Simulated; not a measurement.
# Yb2Cu2Ge2, PBE: a self-consistent calculation at fixed positions

Program: an electronic-structure code (development build), plane waves with its own PAW datasets. The cell is a crystal's, with a point defect. It was generated, and needn't be a real material.

## Input

Lengths are in Å, energies in eV and positions fractional. Keys for the starting density, mixing and convergence are left out.

```yaml
crystal:
  lattice:
    - [2.006024, 3.601405, 0.04448]
    - [-2.075363, 3.641438, -0.020358]
    - [0.108314, 0.023266, 6.875093]
  atoms:
    - { symbol: Yb, position: [0.339424, 0.33129, 0.704806] }
    - { symbol: Cu, position: [0.65881, 0.672605, 0.21394] }
    - { symbol: Yb, position: [0.995218, 0.004124, 0.998293] }
    - { symbol: Cu, position: [0.989112, 0.000605, 0.495653] }
    - { symbol: Ge, position: [0.340214, 0.336791, 0.273104] }
    - { symbol: Ge, position: [0.66248, 0.669047, 0.773634] }
kpoints:
  mp_grid: { grid: [5, 5, 3], shift: [0.0, 0.5, 0.0] }
magnetization:
  spin_polarized: false
scf:
  occupations: { method: fermi_dirac }
  lower_state_search: "off"
hamiltonian:
  pseudopotentials: { kind: paw }
  xc: pbe
basis:
  ecutwfc: 420
```

## Result

- Free energy: -49429.0785 eV per cell, -8238.1797 eV per atom (its zero depends on the PAW datasets)
- Energy extrapolated to zero smearing: -49428.9629 eV per cell
- Valence electrons: 114
- k-points at the start of the run: 38
- Spin: not polarised

Electrons near each atom are the smooth valence density's integral over a sphere (radii in Å: Yb 1.40, Cu 1.40, Ge 1.40). The spheres may overlap, only waves up to 11 Å⁻¹ are summed, and the values aren't ionic charges.

| Atom | Electrons |
|---|---|
| Yb 1 | 22.63 |
| Cu 2 | 18.71 |
| Yb 3 | 22.24 |
| Cu 4 | 18.39 |
| Ge 5 | 13.09 |
| Ge 6 | 13.55 |

Long-wave Fourier components of the smooth valence density, as the integral over the cell of the density times exp(-iG·r), in electrons:

| h k l | d, Å | Re | Im |
|---|---|---|---|
| 0 0 1 | 6.872 | 1.95 | 3.43 |
| 1 1 0 | 3.621 | 7.48 | 3.56 |
| 0 1 0 | 3.584 | 6.84 | -2.21 |
| 1 0 0 | 3.525 | 4.24 | -0.33 |
| 0 0 2 | 3.436 | -15.8 | -9.09 |
| 1 1 1 | 3.213 | -6.81 | -12.0 |
| 0 1 -1 | 3.210 | -7.10 | 10.4 |
| 1 1 -1 | 3.194 | 12.1 | -9.26 |
| 1 0 1 | 3.176 | 12.0 | 7.94 |
| 0 1 1 | 3.147 | 12.7 | 8.17 |
| 1 0 -1 | 3.098 | -6.45 | 9.51 |
| 0 1 -2 | 2.511 | 49.5 | -5.48 |
| 1 1 2 | 2.502 | 48.9 | 5.61 |
| 1 0 2 | 2.499 | 47.5 | 7.32 |

This state isn't known to be the ground state.
